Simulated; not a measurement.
# Dy2Cs2Se6Zn2, PBE: a self-consistent calculation at fixed positions

Program: an electronic-structure code (development build), plane waves with its own PAW datasets. The cell is strained, with displaced atoms. It was generated, and needn't be a real material.

## Input

Lengths are in Å, energies in eV and positions fractional. Keys for the starting density, mixing and convergence are left out.

```yaml
crystal:
  lattice:
    - [4.310846, -0.028447, -0.112201]
    - [2.209747, -7.748735, 0.006113]
    - [0.296525, 0.086098, -11.335194]
  atoms:
    - { symbol: Dy, position: [0.003697, 0.00142, 0.001791] }
    - { symbol: Dy, position: [0.00623, 0.004764, 0.500816] }
    - { symbol: Cs, position: [0.73313, 0.518158, 0.748226] }
    - { symbol: Cs, position: [0.264736, 0.480137, 0.246451] }
    - { symbol: Se, position: [0.372772, 0.242534, 0.945143] }
    - { symbol: Se, position: [0.620932, 0.763615, 0.438383] }
    - { symbol: Se, position: [0.612516, 0.765305, 0.059626] }
    - { symbol: Se, position: [0.392337, 0.237238, 0.556412] }
    - { symbol: Se, position: [0.057025, 0.894353, 0.752638] }
    - { symbol: Se, position: [0.940463, 0.116865, 0.249665] }
    - { symbol: Zn, position: [0.462374, 0.085969, 0.749955] }
    - { symbol: Zn, position: [0.538499, 0.918233, 0.25192] }
kpoints:
  mp_grid: { grid: [4, 3, 2], shift: [0.5, 0.5, 0.0] }
magnetization:
  spin_polarized: false
scf:
  occupations: { method: fermi_dirac }
  lower_state_search: "off"
hamiltonian:
  pseudopotentials: { kind: paw }
  xc: pbe
basis:
  ecutwfc: 420
```

## Result

- Free energy: -72013.6108 eV per cell, -6001.1342 eV per atom (its zero depends on the PAW datasets)
- Energy extrapolated to zero smearing: -72012.8109 eV per cell
- Valence electrons: 178
- k-points at the start of the run: 12
- Spin: not polarised

Electrons near each atom are the smooth valence density's integral over a sphere (radii in Å: Dy 1.40, Cs 1.40, Se 1.40, Zn 1.40). The spheres may overlap, only waves up to 11 Å⁻¹ are summed, and the values aren't ionic charges.

| Atom | Electrons |
|---|---|
| Dy 1 | 17.80 |
| Dy 2 | 17.80 |
| Cs 3 | 6.69 |
| Cs 4 | 6.69 |
| Se 5 | 15.03 |
| Se 6 | 15.05 |
| Se 7 | 15.05 |
| Se 8 | 15.06 |
| Se 9 | 15.06 |
| Se 10 | 15.06 |
| Zn 11 | 11.21 |
| Zn 12 | 11.24 |

Long-wave Fourier components of the smooth valence density, as its integral over the cell times exp(-iG·r), in electrons:

| h k l | d, Å | Re | Im |
|---|---|---|---|
| 0 0 1 | 11.322 | 0.37 | -1.04 |
| 0 1 0 | 7.733 | 68.8 | -1.92 |
| 0 1 -1 | 6.435 | -11.7 | 0.32 |
| 0 1 1 | 6.338 | 11.1 | 0.43 |
| 0 0 2 | 5.661 | 14.3 | -0.27 |
| 0 1 -2 | 4.604 | 8.47 | -0.73 |
| 0 1 2 | 4.533 | 6.52 | -0.79 |
| 1 1 0 | 4.164 | -1.64 | -1.50 |
| 1 0 0 | 4.133 | -3.70 | -0.78 |
| 1 1 1 | 3.968 | -17.1 | 0.66 |
| 1 0 1 | 3.953 | 17.5 | -1.06 |
| 0 2 0 | 3.867 | 1.99 | -0.24 |
| 1 1 -1 | 3.851 | 16.8 | -1.37 |
| 1 0 -1 | 3.816 | -15.7 | -2.00 |

This state isn't known to be the ground state.
